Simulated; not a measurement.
# Hg4Sb4Se4, PBE: a self-consistent calculation at fixed positions

Program: an electronic-structure code (development build), plane waves with its own PAW datasets. The cell is a known structure type with other elements put in, then strained and with its atoms displaced. It was generated, and needn't be a real material.

## Input

Lengths are in Å, energies in eV and positions fractional. Keys for the starting density, mixing and convergence are left out.

```yaml
crystal:
  lattice:
    - [6.509449, 0.022851, 0.002481]
    - [0.022851, 6.594422, 0.011933]
    - [0.002481, 0.011933, 6.60594]
  atoms:
    - { symbol: Hg, position: [0.026754, 0.999311, 0.979327] }
    - { symbol: Hg, position: [0.497996, 0.013012, 0.517221] }
    - { symbol: Hg, position: [0.504673, 0.539249, 0.003695] }
    - { symbol: Hg, position: [0.009505, 0.492998, 0.470488] }
    - { symbol: Sb, position: [0.641993, 0.625443, 0.660113] }
    - { symbol: Sb, position: [0.922761, 0.380137, 0.082221] }
    - { symbol: Sb, position: [0.126289, 0.856581, 0.377275] }
    - { symbol: Sb, position: [0.41415, 0.149764, 0.873719] }
    - { symbol: Se, position: [0.332572, 0.374622, 0.382228] }
    - { symbol: Se, position: [0.09399, 0.612951, 0.868452] }
    - { symbol: Se, position: [0.874665, 0.141971, 0.626697] }
    - { symbol: Se, position: [0.613597, 0.89487, 0.118811] }
kpoints:
  mp_grid: { grid: [3, 3, 3], shift: [0.0, 0.5, 0.5] }
magnetization:
  spin_polarized: false
scf:
  occupations: { method: fermi_dirac }
  lower_state_search: "off"
hamiltonian:
  pseudopotentials: { kind: paw }
  xc: pbe
basis:
  ecutwfc: 420
```

## Result

- Free energy: -103062.8404 eV per cell, -8588.5700 eV per atom (its zero depends on the PAW datasets)
- Energy extrapolated to zero smearing: -103062.7414 eV per cell
- Valence electrons: 204
- k-points at the start of the run: 14
- Spin: not polarised

Electrons near each atom are the smooth valence density's integral over a sphere (radii in Å: Hg 1.40, Sb 1.40, Se 1.40). The spheres may overlap, only waves up to 11 Å⁻¹ are summed, and the values aren't ionic charges.

| Atom | Electrons |
|---|---|
| Hg 1 | 18.74 |
| Hg 2 | 18.76 |
| Hg 3 | 18.80 |
| Hg 4 | 18.97 |
| Sb 5 | 13.10 |
| Sb 6 | 13.24 |
| Sb 7 | 13.08 |
| Sb 8 | 13.15 |
| Se 9 | 15.11 |
| Se 10 | 15.17 |
| Se 11 | 14.97 |
| Se 12 | 14.99 |

Long-wave Fourier components of the smooth valence density, as its integral over the cell times exp(-iG·r), in electrons:

| h k l | d, Å | Re | Im |
|---|---|---|---|
| 0 0 1 | 6.606 | 4.04 | 6.74 |
| 0 1 0 | 6.594 | -3.10 | -1.03 |
| 1 0 0 | 6.509 | 5.15 | -4.41 |
| 0 1 1 | 4.675 | 1.28 | 9.76 |
| 0 1 -1 | 4.659 | -3.64 | 5.72 |
| 1 1 0 | 4.649 | -12.1 | 2.62 |
| 1 0 1 | 4.638 | -11.1 | 3.80 |
| 1 0 -1 | 4.635 | 7.77 | 3.97 |
| 1 -1 0 | 4.617 | -6.93 | 7.87 |
| 1 1 1 | 3.807 | 26.0 | -1.70 |
| 1 1 -1 | 3.796 | 20.9 | -14.2 |
| 1 -1 -1 | 3.788 | 19.5 | 0.37 |
| 1 -1 1 | 3.780 | 31.4 | 0.80 |
| 0 0 2 | 3.303 | 53.7 | 6.97 |

This state isn't known to be the ground state.
